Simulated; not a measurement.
# CuP, r2SCAN: a self-consistent calculation at fixed positions

Program: an electronic-structure code (development build), plane waves with its own PAW datasets. The cell is a known structure type with other elements put in, at an estimated volume. It was generated, and needn't be a real material.

## Input

Lengths are in Å, energies in eV and positions fractional. Keys for the starting density, mixing and convergence are left out.

```yaml
crystal:
  lattice:
    - [0.0, 2.60862467, 2.60862467]
    - [2.60862467, 0.0, 2.60862467]
    - [2.60862467, 2.60862467, 0.0]
  atoms:
    - { symbol: Cu, position: [0.0, 0.0, 0.0] }
    - { symbol: P, position: [0.25, 0.25, 0.25] }
kpoints:
  mp_grid: { grid: [6, 6, 6], shift: [0.0, 0.0, 0.0] }
magnetization:
  spin_polarized: false
scf:
  occupations: { method: fermi_dirac }
  lower_state_search: "off"
hamiltonian:
  pseudopotentials: { kind: paw }
  xc: r2scan
basis:
  ecutwfc: 500
```

## Result

- Free energy: -7389.8917 eV per cell, -3694.9458 eV per atom (its zero depends on the PAW datasets)
- Energy extrapolated to zero smearing: -7389.8699 eV per cell
- Valence electrons: 24
- k-points at the start of the run: 16
- Spin: not polarised

Electrons near each atom are the smooth valence density's integral over a sphere (radii in Å: Cu 1.40, P 1.39). The spheres may overlap, only waves up to 11 Å⁻¹ are summed, and the values aren't ionic charges.

| Atom | Electrons |
|---|---|
| Cu 1 | 18.97 |
| P 2 | 4.65 |

Long-wave Fourier components of the smooth valence density, as its integral over the cell times exp(-iG·r), in electrons:

| h k l | d, Å | Re | Im |
|---|---|---|---|
| 0 0 1 | 3.012 | 14.5 | -1.73 |
| 0 1 0 | 3.012 | 14.5 | -1.73 |
| 1 0 0 | 3.012 | 14.5 | -1.73 |
| 1 1 1 | 3.012 | 14.5 | 1.73 |
| 0 1 1 | 2.609 | 12.3 | 0.00 |
| 1 0 1 | 2.609 | 12.3 | 0.00 |
| 1 1 0 | 2.609 | 12.3 | 0.00 |
| 1 2 1 | 1.845 | 10.7 | 0.00 |
| 2 1 1 | 1.845 | 10.7 | 0.00 |
| 0 1 -1 | 1.845 | 10.7 | 0.00 |
| 1 0 -1 | 1.845 | 10.7 | 0.00 |
| 1 1 2 | 1.845 | 10.7 | 0.00 |
| 1 -1 0 | 1.845 | 10.7 | 0.00 |
| 0 1 2 | 1.573 | 9.01 | -0.17 |

This state isn't known to be the ground state.
